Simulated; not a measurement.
# Pd3La, a composed functional: a self-consistent calculation at fixed positions

Program: an electronic-structure code (development build), plane waves with its own PAW datasets. The cell matches entry 1538082 of the Crystallography Open Database, at 0.962 times its volume per atom.

## Input

Lengths are in Å, energies in eV and positions fractional. Keys for the starting density, mixing and convergence are left out.

```yaml
crystal:
  lattice:
    - [4.17930471, 0.0, 0.0]
    - [0.0, 4.17930471, 0.0]
    - [0.0, 0.0, 4.17930471]
  atoms:
    - { symbol: Pd, position: [0.0, 0.5, 0.5] }
    - { symbol: Pd, position: [0.5, 0.0, 0.5] }
    - { symbol: Pd, position: [0.5, 0.5, 0.0] }
    - { symbol: La, position: [0.0, 0.0, 0.0] }
kpoints:
  mp_grid: { grid: [4, 4, 4], shift: [0.0, 0.0, 0.0] }
magnetization:
  spin_polarized: false
scf:
  occupations: { method: methfessel_paxton, width: 0.0875 }
  lower_state_search: "off"
hamiltonian:
  pseudopotentials: { kind: paw }
  xc: { exchange: { rpbe: 0.55, pbe: 0.45 }, correlation: vwn5 }
basis:
  ecutwfc: 420
```

## Result

- Free energy: -27411.9672 eV per cell, -6852.9918 eV per atom (its zero depends on the PAW datasets)
- Energy extrapolated to zero smearing: -27411.9664 eV per cell
- Valence electrons: 65
- k-points at the start of the run: 10
- Spin: not polarised

Electrons near each atom are the smooth valence density's integral over a sphere (radii in Å: Pd 1.40, La 1.40). The spheres may overlap, only waves up to 11 Å⁻¹ are summed, and the values aren't ionic charges.

| Atom | Electrons |
|---|---|
| Pd 1 | 17.37 |
| Pd 2 | 17.37 |
| Pd 3 | 17.37 |
| La 4 | 8.45 |

Long-wave Fourier components of the smooth valence density, as its integral over the cell times exp(-iG·r), in electrons:

| h k l | d, Å | Re | Im |
|---|---|---|---|
| 0 0 1 | 4.179 | -8.02 | 0.00 |
| 0 1 0 | 4.179 | -8.02 | 0.00 |
| 1 0 0 | 4.179 | -8.02 | 0.00 |
| 0 1 1 | 2.955 | -7.62 | 0.00 |
| 0 1 -1 | 2.955 | -7.62 | 0.00 |
| 1 0 1 | 2.955 | -7.62 | 0.00 |
| 1 0 -1 | 2.955 | -7.62 | 0.00 |
| 1 1 0 | 2.955 | -7.62 | 0.00 |
| 1 -1 0 | 2.955 | -7.62 | 0.00 |
| 1 1 1 | 2.413 | 31.1 | 0.00 |
| 1 1 -1 | 2.413 | 31.1 | 0.00 |
| 1 -1 1 | 2.413 | 31.1 | 0.00 |
| 1 -1 -1 | 2.413 | 31.1 | 0.00 |
| 0 0 2 | 2.090 | 25.5 | 0.00 |

This state isn't known to be the ground state.
